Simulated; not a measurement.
# Fe2C2O6, r2SCAN: a self-consistent calculation at fixed positions

Program: an electronic-structure code (development build), plane waves with its own PAW datasets. The cell is a slab in vacuum. It was generated, and needn't be a real material.

## Input

Lengths are in Å, energies in eV and positions fractional. Keys for the starting density, mixing and convergence are left out.

```yaml
crystal:
  lattice:
    - [4.285712, 0.0, 0.0]
    - [-2.100801, -4.48633, 0.0]
    - [0.0, 0.0, 20.28579942]
  atoms:
    - { symbol: Fe, position: [0.732475, 0.128209, 0.52480505], spin: 4.0 }
    - { symbol: Fe, position: [0.482895, 0.528546, 0.43927039], spin: 4.0 }
    - { symbol: C, position: [0.089174, 0.818634, 0.48172167] }
    - { symbol: C, position: [0.386397, 0.516949, 0.56895988] }
    - { symbol: O, position: [0.346958, 0.8255, 0.4796911] }
    - { symbol: O, position: [0.980765, 0.901292, 0.53747371] }
    - { symbol: O, position: [0.898669, 0.775103, 0.41901233] }
    - { symbol: O, position: [0.120527, 0.468684, 0.58098767] }
    - { symbol: O, position: [0.505071, 0.397553, 0.51943955] }
    - { symbol: O, position: [0.951051, 0.27753, 0.44779692] }
kpoints:
  mp_grid: { grid: [5, 4, 1], shift: [0.0, 0.5, 0.0] }
magnetization:
  spin_polarized: true
scf:
  occupations: { method: fermi_dirac }
hamiltonian:
  pseudopotentials: { kind: paw }
  xc: r2scan
efield:
  axis: 3
  dipole_correction: true
  amplitude: 0.178
basis:
  ecutwfc: 500
```

## Result

- Free energy: -12875.5684 eV per cell, -1287.5568 eV per atom (its zero depends on the PAW datasets)
- Energy extrapolated to zero smearing: -12875.5549 eV per cell
- Valence electrons: 76
- k-points at the start of the run: 10
- Spin: collinear
- Total spin moment of the cell: about -0.1 μB

Electrons near each atom are the smooth valence density's integral over a sphere (radii in Å: Fe 1.40, C 1.06, O 0.95). The spheres may overlap, only waves up to 11 Å⁻¹ are summed, and the values aren't ionic charges. The spin moments are the program's own, from other spheres that don't overlap.

| Atom | Electrons | Spin moment, μB |
|---|---|---|
| Fe 1 | 16.35 | 3.33 |
| Fe 2 | 16.55 | -2.95 |
| C 3 | 6.15 | -0.01 |
| C 4 | 5.72 | -0.09 |
| O 5 | 6.42 | 0.00 |
| O 6 | 5.95 | 0.05 |
| O 7 | 5.84 | -0.08 |
| O 8 | 6.24 | -0.04 |
| O 9 | 6.03 | -0.09 |
| O 10 | 5.64 | 0.39 |

Long-wave Fourier components of the smooth valence density, as its integral over the cell times exp(-iG·r), in electrons:

| h k l | d, Å | Re | Im |
|---|---|---|---|
| 0 0 1 | 20.286 | -71.5 | -2.85 |
| 0 0 2 | 10.143 | 59.1 | 4.97 |
| 0 0 3 | 6.762 | -41.7 | -5.83 |
| 0 0 4 | 5.071 | 23.2 | 5.14 |
| 0 1 0 | 4.486 | -8.32 | -0.68 |
| 0 1 1 | 4.380 | 10.7 | 3.61 |
| 0 1 -1 | 4.380 | 2.68 | -1.27 |
| 0 1 2 | 4.103 | -9.49 | -7.48 |
| 0 1 -2 | 4.103 | 4.93 | 2.56 |
| 0 0 5 | 4.057 | -6.94 | -2.93 |
| 1 0 0 | 3.881 | -3.93 | 6.06 |
| 1 -1 0 | 3.853 | 5.39 | 10.8 |
| 1 0 1 | 3.812 | 5.27 | -3.68 |
| 1 0 -1 | 3.812 | 3.08 | -8.56 |

This state isn't known to be the ground state.
